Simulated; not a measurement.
# H4Yb2N2BaIrO3, PBE: a self-consistent calculation at fixed positions

Program: an electronic-structure code (development build), plane waves with its own PAW datasets. The cell is a stack of two films. It was generated, and needn't be a real material.

## Input

Lengths are in Å, energies in eV and positions fractional. Keys for the starting density, mixing and convergence are left out.

```yaml
crystal:
  lattice:
    - [3.767723, 0.014891, 0.024157]
    - [0.019036, 4.716364, 0.002169]
    - [0.057532, 0.004041, 9.107028]
  atoms:
    - { symbol: H, position: [0.391995, 0.274487, 0.139609] }
    - { symbol: H, position: [0.894219, 0.514601, 0.351448] }
    - { symbol: H, position: [0.318987, 0.504824, 0.356717] }
    - { symbol: H, position: [0.824677, 0.287809, 0.146615] }
    - { symbol: Yb, position: [0.605826, 0.718574, 0.1183] }
    - { symbol: Yb, position: [0.108485, 0.064207, 0.386283] }
    - { symbol: "N", position: [0.632496, 0.194422, 0.137063] }
    - { symbol: "N", position: [0.126887, 0.594085, 0.362645] }
    - { symbol: Ba, position: [0.742706, 0.177354, 0.853909] }
    - { symbol: Ir, position: [0.255192, 0.684612, 0.655518] }
    - { symbol: O, position: [0.249776, 0.682806, 0.858132] }
    - { symbol: O, position: [0.249797, 0.162848, 0.671659] }
    - { symbol: O, position: [0.733084, 0.686465, 0.665652] }
kpoints:
  mp_grid: { grid: [5, 4, 2], shift: [0.5, 0.0, 0.0] }
magnetization:
  spin_polarized: false
scf:
  occupations: { method: fermi_dirac }
  lower_state_search: "off"
hamiltonian:
  pseudopotentials: { kind: paw }
  xc: pbe
basis:
  ecutwfc: 420
```

## Result

- Free energy: -48005.6606 eV per cell, -3692.7431 eV per atom (its zero depends on the PAW datasets)
- Energy extrapolated to zero smearing: -48005.5841 eV per cell
- Valence electrons: 107
- k-points at the start of the run: 22
- Spin: not polarised

Electrons near each atom are the smooth valence density's integral over a sphere (radii in Å: H 0.66, Yb 1.40, N 1.02, Ba 1.40, Ir 1.40, O 0.95). The spheres may overlap, only waves up to 11 Å⁻¹ are summed, and the values aren't ionic charges.

| Atom | Electrons |
|---|---|
| H 1 | 1.05 |
| H 2 | 1.08 |
| H 3 | 1.40 |
| H 4 | 1.35 |
| Yb 5 | 22.20 |
| Yb 6 | 22.17 |
| N 7 | 5.57 |
| N 8 | 5.55 |
| Ba 9 | 7.49 |
| Ir 10 | 16.57 |
| O 11 | 5.67 |
| O 12 | 5.55 |
| O 13 | 5.81 |

Long-wave Fourier components of the smooth valence density, as its integral over the cell times exp(-iG·r), in electrons:

| h k l | d, Å | Re | Im |
|---|---|---|---|
| 0 0 1 | 9.107 | -6.07 | -5.59 |
| 0 1 0 | 4.716 | 6.57 | 20.7 |
| 0 0 2 | 4.553 | -10.8 | -10.4 |
| 0 1 1 | 4.189 | -13.4 | -1.56 |
| 0 1 -1 | 4.186 | -5.82 | 17.3 |
| 1 0 0 | 3.767 | -1.18 | -12.2 |
| 1 0 1 | 3.497 | -14.4 | 25.8 |
| 1 0 -1 | 3.466 | -34.0 | 26.8 |
| 0 1 2 | 3.277 | 29.2 | 14.7 |
| 0 1 -2 | 3.274 | -21.9 | -19.7 |
| 0 0 3 | 3.035 | 10.2 | -26.5 |
| 1 1 0 | 2.955 | 9.58 | -19.4 |
| 1 -1 0 | 2.932 | 13.1 | 9.05 |
| 1 0 2 | 2.921 | 18.9 | 34.1 |

This state isn't known to be the ground state.
